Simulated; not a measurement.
# CuC2N2S2, a composed functional: a self-consistent calculation at fixed positions

Program: an electronic-structure code (development build), plane waves with its own PAW datasets. The cell is strained, with displaced atoms. It was generated, and needn't be a real material.

## Input

Lengths are in Å, energies in eV and positions fractional. Keys for the starting density, mixing and convergence are left out.

```yaml
crystal:
  lattice:
    - [3.9383, 0.032139, -0.078303]
    - [1.712566, 5.02517, -0.054277]
    - [0.41445, 1.047792, 5.868]
  atoms:
    - { symbol: Cu, position: [0.005943, 0.007764, 0.018411] }
    - { symbol: C, position: [0.249258, 0.517296, 0.795357] }
    - { symbol: C, position: [0.769507, 0.487957, 0.209941] }
    - { symbol: "N", position: [0.876084, 0.276505, 0.159622] }
    - { symbol: "N", position: [0.155416, 0.725635, 0.837634] }
    - { symbol: S, position: [0.338968, 0.218061, 0.717159] }
    - { symbol: S, position: [0.684988, 0.775831, 0.280959] }
kpoints:
  mp_grid: { grid: [5, 4, 3], shift: [0.0, 0.0, 0.0] }
magnetization:
  spin_polarized: false
scf:
  occupations: { method: fermi_dirac }
  lower_state_search: "off"
hamiltonian:
  pseudopotentials: { kind: paw }
  xc: { exchange: r2scan, correlation: pbe }
basis:
  ecutwfc: 500
```

## Result

- Free energy: -9713.0950 eV per cell, -1387.5850 eV per atom (its zero depends on the PAW datasets)
- Energy extrapolated to zero smearing: -9713.0447 eV per cell
- Valence electrons: 49
- k-points at the start of the run: 31
- Spin: not polarised

Electrons near each atom are the smooth valence density's integral over a sphere (radii in Å: Cu 1.40, C 1.06, N 1.02, S 1.32). The spheres may overlap, only waves up to 11 Å⁻¹ are summed, and the values aren't ionic charges.

| Atom | Electrons |
|---|---|
| Cu 1 | 19.22 |
| C 2 | 5.04 |
| C 3 | 5.03 |
| N 4 | 5.61 |
| N 5 | 5.54 |
| S 6 | 5.62 |
| S 7 | 5.79 |

Long-wave Fourier components of the smooth valence density, as the integral over the cell of the density times exp(-iG·r), in electrons:

| h k l | d, Å | Re | Im |
|---|---|---|---|
| 0 0 1 | 5.879 | 22.0 | -2.00 |
| 0 1 0 | 4.937 | 10.8 | -0.70 |
| 0 1 1 | 4.146 | 13.7 | -2.42 |
| 1 0 0 | 3.718 | 17.9 | -0.83 |
| 1 1 0 | 3.586 | 14.2 | -1.53 |
| 0 1 -1 | 3.497 | 13.7 | 0.85 |
| 1 1 1 | 3.234 | 7.37 | -2.32 |
| 1 0 -1 | 3.154 | 3.82 | 1.94 |
| 1 0 1 | 3.131 | 31.1 | -3.56 |
| 0 0 2 | 2.940 | 2.80 | -3.28 |
| 1 1 -1 | 2.915 | 27.3 | -0.72 |
| 0 1 2 | 2.740 | 9.05 | -4.15 |
| 1 -1 0 | 2.591 | 10.8 | 0.40 |
| 0 2 0 | 2.469 | 7.66 | -1.50 |

This state isn't known to be the ground state.
